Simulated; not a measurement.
# Y2Li2F8, PBE: a self-consistent calculation at fixed positions

Program: an electronic-structure code (development build), plane waves with its own PAW datasets. The cell is a slab in vacuum. It was generated, and needn't be a real material.

## Input

Lengths are in Å, energies in eV and positions fractional. Keys for the starting density, mixing and convergence are left out.

```yaml
crystal:
  lattice:
    - [5.174019, 0.0, 0.0]
    - [2.688254, 5.934655, 0.0]
    - [0.0, 0.0, 16.450002]
  atoms:
    - { symbol: "Y", position: [0.587197, 0.819785, 0.05471] }
    - { symbol: "Y", position: [0.290286, 0.413216, 0.126913] }
    - { symbol: Li, position: [0.989434, 0.004397, 0.1964] }
    - { symbol: Li, position: [0.696742, 0.585729, 0.267155] }
    - { symbol: F, position: [0.683645, 0.061249, 0.126087] }
    - { symbol: F, position: [0.843788, 0.626947, 0.165874] }
    - { symbol: F, position: [0.161764, 0.207559, 0.220281] }
    - { symbol: F, position: [0.599679, 0.4667, 0.038953] }
    - { symbol: F, position: [0.202961, 0.151165, 0.052275] }
    - { symbol: F, position: [0.027729, 0.609606, 0.015705] }
    - { symbol: F, position: [0.504937, 0.399189, 0.240977] }
    - { symbol: F, position: [0.277359, 0.763178, 0.138534] }
kpoints:
  mp_grid: { grid: [4, 3, 1], shift: [0.0, 0.5, 0.0] }
magnetization:
  spin_polarized: false
scf:
  occupations: { method: fermi_dirac }
  lower_state_search: "off"
hamiltonian:
  pseudopotentials: { kind: paw }
  xc: pbe
basis:
  ecutwfc: 420
```

## Result

- Free energy: -14593.0047 eV per cell, -1216.0837 eV per atom (its zero depends on the PAW datasets)
- Energy extrapolated to zero smearing: -14593.0047 eV per cell
- Valence electrons: 84
- k-points at the start of the run: 7
- Spin: not polarised

Electrons near each atom are the smooth valence density's integral over a sphere (radii in Å: Y 1.40, Li 1.40, F 0.96). The spheres may overlap, only waves up to 11 Å⁻¹ are summed, and the values aren't ionic charges.

| Atom | Electrons |
|---|---|
| Y 1 | 8.86 |
| Y 2 | 8.92 |
| Li 3 | 3.36 |
| Li 4 | 2.93 |
| F 5 | 6.75 |
| F 6 | 6.75 |
| F 7 | 6.70 |
| F 8 | 6.71 |
| F 9 | 6.71 |
| F 10 | 6.71 |
| F 11 | 6.72 |
| F 12 | 6.75 |

Long-wave Fourier components of the smooth valence density, as the integral over the cell of the density times exp(-iG·r), in electrons:

| h k l | d, Å | Re | Im |
|---|---|---|---|
| 0 0 1 | 16.450 | 53.0 | -51.5 |
| 0 0 2 | 8.225 | 2.81 | -48.5 |
| 0 1 0 | 5.935 | -12.9 | -0.15 |
| 0 1 1 | 5.582 | -10.5 | 12.3 |
| 0 1 -1 | 5.582 | -2.05 | -2.22 |
| 0 0 3 | 5.483 | -10.1 | -16.9 |
| 0 1 2 | 4.813 | 3.34 | 11.1 |
| 0 1 -2 | 4.813 | -1.75 | 7.85 |
| 1 1 0 | 4.772 | -8.21 | 0.77 |
| 1 0 0 | 4.713 | -6.88 | -5.32 |
| 1 1 1 | 4.583 | -7.29 | 3.11 |
| 1 1 -1 | 4.583 | -9.61 | -1.05 |
| 1 0 1 | 4.531 | -7.86 | 1.84 |
| 1 0 -1 | 4.531 | 0.54 | -8.01 |

This state isn't known to be the ground state.
